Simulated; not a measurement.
# Sb8Te4Se8, PBEsol: a self-consistent calculation at fixed positions

Program: an electronic-structure code (development build), plane waves with its own PAW datasets. The cell is a crystal's, with a point defect. It was generated, and needn't be a real material.

## Input

Lengths are in Å, energies in eV and positions fractional. Keys for the starting density, mixing and convergence are left out.

```yaml
crystal:
  lattice:
    - [6.302151, 3.695098, 0.101311]
    - [-4.185972, 7.363415, -0.116232]
    - [2.291309, 1.181288, 10.346431]
  atoms:
    - { symbol: Sb, position: [0.132165, 0.273751, 0.160774] }
    - { symbol: Sb, position: [0.105218, 0.779418, 0.169654] }
    - { symbol: Sb, position: [0.612144, 0.004584, 0.161769] }
    - { symbol: Sb, position: [0.648154, 0.485048, 0.1579] }
    - { symbol: Sb, position: [0.403896, 0.5332, 0.797193] }
    - { symbol: Sb, position: [0.402969, 0.005936, 0.802058] }
    - { symbol: Sb, position: [0.888728, 0.215807, 0.804816] }
    - { symbol: Sb, position: [0.853959, 0.736692, 0.825269] }
    - { symbol: Te, position: [0.277489, 0.767606, 0.619001] }
    - { symbol: Te, position: [0.297387, 0.277305, 0.622692] }
    - { symbol: Se, position: [0.790841, 0.995759, 0.594714] }
    - { symbol: Te, position: [0.808675, 0.483955, 0.619068] }
    - { symbol: Se, position: [0.22502, 0.496901, 0.334929] }
    - { symbol: Se, position: [0.213255, 0.990739, 0.335334] }
    - { symbol: Se, position: [0.751413, 0.748239, 0.334437] }
    - { symbol: Se, position: [0.677679, 0.266306, 0.366987] }
    - { symbol: Te, position: [0.01785, 0.489358, 0.997803] }
    - { symbol: Se, position: [0.017649, 0.988965, 0.001258] }
    - { symbol: Se, position: [0.510376, 0.738971, 0.986237] }
    - { symbol: Se, position: [0.501038, 0.225062, 0.984787] }
kpoints:
  mp_grid: { grid: [3, 2, 2], shift: [0.5, 0.5, 0.5] }
magnetization:
  spin_polarized: false
scf:
  occupations: { method: fermi_dirac, width: 0.0127 }
  lower_state_search: "off"
hamiltonian:
  pseudopotentials: { kind: paw }
  xc: pbesol
basis:
  ecutwfc: 420
```

## Result

- Free energy: -122263.8156 eV per cell, -6113.1908 eV per atom (its zero depends on the PAW datasets)
- Energy extrapolated to zero smearing: -122263.8156 eV per cell
- Valence electrons: 312
- k-points at the start of the run: 6
- Spin: not polarised

Electrons near each atom are the smooth valence density's integral over a sphere (radii in Å: Sb 1.40, Te 1.40, Se 1.40). The spheres may overlap, only waves up to 11 Å⁻¹ are summed, and the values aren't ionic charges.

| Atom | Electrons |
|---|---|
| Sb 1 | 12.86 |
| Sb 2 | 12.91 |
| Sb 3 | 12.75 |
| Sb 4 | 12.84 |
| Sb 5 | 12.88 |
| Sb 6 | 12.81 |
| Sb 7 | 12.79 |
| Sb 8 | 12.84 |
| Te 9 | 13.94 |
| Te 10 | 13.92 |
| Se 11 | 14.62 |
| Te 12 | 13.90 |
| Se 13 | 14.73 |
| Se 14 | 14.76 |
| Se 15 | 14.73 |
| Se 16 | 14.65 |
| Te 17 | 14.17 |
| Se 18 | 14.90 |
| Se 19 | 14.94 |
| Se 20 | 14.89 |

Long-wave Fourier components of the smooth valence density, as the integral over the cell of the density times exp(-iG·r), in electrons:

| h k l | d, Å | Re | Im |
|---|---|---|---|
| 0 0 1 | 10.307 | 30.8 | -3.98 |
| 0 1 0 | 8.467 | 2.09 | 0.77 |
| 1 0 0 | 7.064 | -1.21 | 1.99 |
| 1 0 1 | 6.675 | -3.34 | -8.31 |
| 0 1 -1 | 6.632 | 1.82 | 3.09 |
| 0 1 1 | 6.456 | 2.93 | 3.76 |
| 1 1 0 | 5.478 | -1.47 | 5.81 |
| 1 -1 0 | 5.372 | 1.73 | -6.88 |
| 1 1 1 | 5.244 | -0.62 | -4.86 |
| 1 -1 1 | 5.240 | -8.66 | -1.73 |
| 1 0 -1 | 5.237 | 1.77 | 5.40 |
| 0 0 2 | 5.153 | -18.0 | -7.85 |
| 1 0 2 | 4.785 | -2.59 | -0.70 |
| 1 1 -1 | 4.512 | -12.9 | -10.1 |

This state isn't known to be the ground state.
